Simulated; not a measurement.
# GeCu2Se4Cd, PBE: a self-consistent calculation at fixed positions

Program: an electronic-structure code (development build), plane waves with its own PAW datasets. The cell is a slab in vacuum. It was generated, and needn't be a real material.

## Input

Lengths are in Å, energies in eV and positions fractional. Keys for the starting density, mixing and convergence are left out.

```yaml
crystal:
  lattice:
    - [5.823152, 0.0, 0.0]
    - [3.22569, 6.123871, 0.0]
    - [0.0, 0.0, 14.641785]
  atoms:
    - { symbol: Ge, position: [0.475669, 0.043321, 0.060136] }
    - { symbol: Cu, position: [0.570561, 0.816124, 0.322496] }
    - { symbol: Cu, position: [0.180948, 0.630779, 0.166205] }
    - { symbol: Se, position: [0.384447, 0.754559, 0.038005] }
    - { symbol: Se, position: [0.099548, 0.363223, 0.088537] }
    - { symbol: Se, position: [0.751999, 0.933784, 0.196135] }
    - { symbol: Se, position: [0.400108, 0.543473, 0.284088] }
    - { symbol: Cd, position: [0.841354, 0.244517, 0.23824] }
kpoints:
  mp_grid: { grid: [4, 3, 1], shift: [0.0, 0.5, 0.0] }
magnetization:
  spin_polarized: false
scf:
  occupations: { method: fermi_dirac }
  lower_state_search: "off"
hamiltonian:
  pseudopotentials: { kind: paw }
  xc: pbe
basis:
  ecutwfc: 420
```

## Result

- Free energy: -47674.6714 eV per cell, -5959.3339 eV per atom (its zero depends on the PAW datasets)
- Energy extrapolated to zero smearing: -47674.6170 eV per cell
- Valence electrons: 136
- k-points at the start of the run: 7
- Spin: not polarised

Electrons near each atom are the smooth valence density's integral over a sphere (radii in Å: Ge 1.40, Cu 1.40, Se 1.40, Cd 1.40). The spheres may overlap, only waves up to 11 Å⁻¹ are summed, and the values aren't ionic charges.

| Atom | Electrons |
|---|---|
| Ge 1 | 12.96 |
| Cu 2 | 18.13 |
| Cu 3 | 18.91 |
| Se 4 | 14.93 |
| Se 5 | 14.99 |
| Se 6 | 15.13 |
| Se 7 | 15.27 |
| Cd 8 | 18.70 |

Long-wave Fourier components of the smooth valence density, as its integral over the cell times exp(-iG·r), in electrons:

| h k l | d, Å | Re | Im |
|---|---|---|---|
| 0 0 1 | 14.642 | 45.9 | -99.7 |
| 0 0 2 | 7.321 | -34.1 | -36.3 |
| 0 1 0 | 6.124 | -2.15 | 21.1 |
| 0 1 1 | 5.650 | 15.2 | 5.82 |
| 0 1 -1 | 5.650 | -11.7 | -4.15 |
| 1 1 0 | 5.361 | -0.51 | 0.95 |
| 1 0 0 | 5.152 | -21.0 | -7.33 |
| 1 1 1 | 5.034 | -0.40 | -3.19 |
| 1 1 -1 | 5.034 | -16.2 | 10.3 |
| 0 0 3 | 4.881 | 6.41 | 4.78 |
| 1 0 1 | 4.860 | 7.39 | -10.7 |
| 1 0 -1 | 4.860 | -3.14 | -30.9 |
| 0 1 2 | 4.697 | 0.61 | 0.54 |
| 0 1 -2 | 4.697 | 14.9 | -3.51 |

This state isn't known to be the ground state.
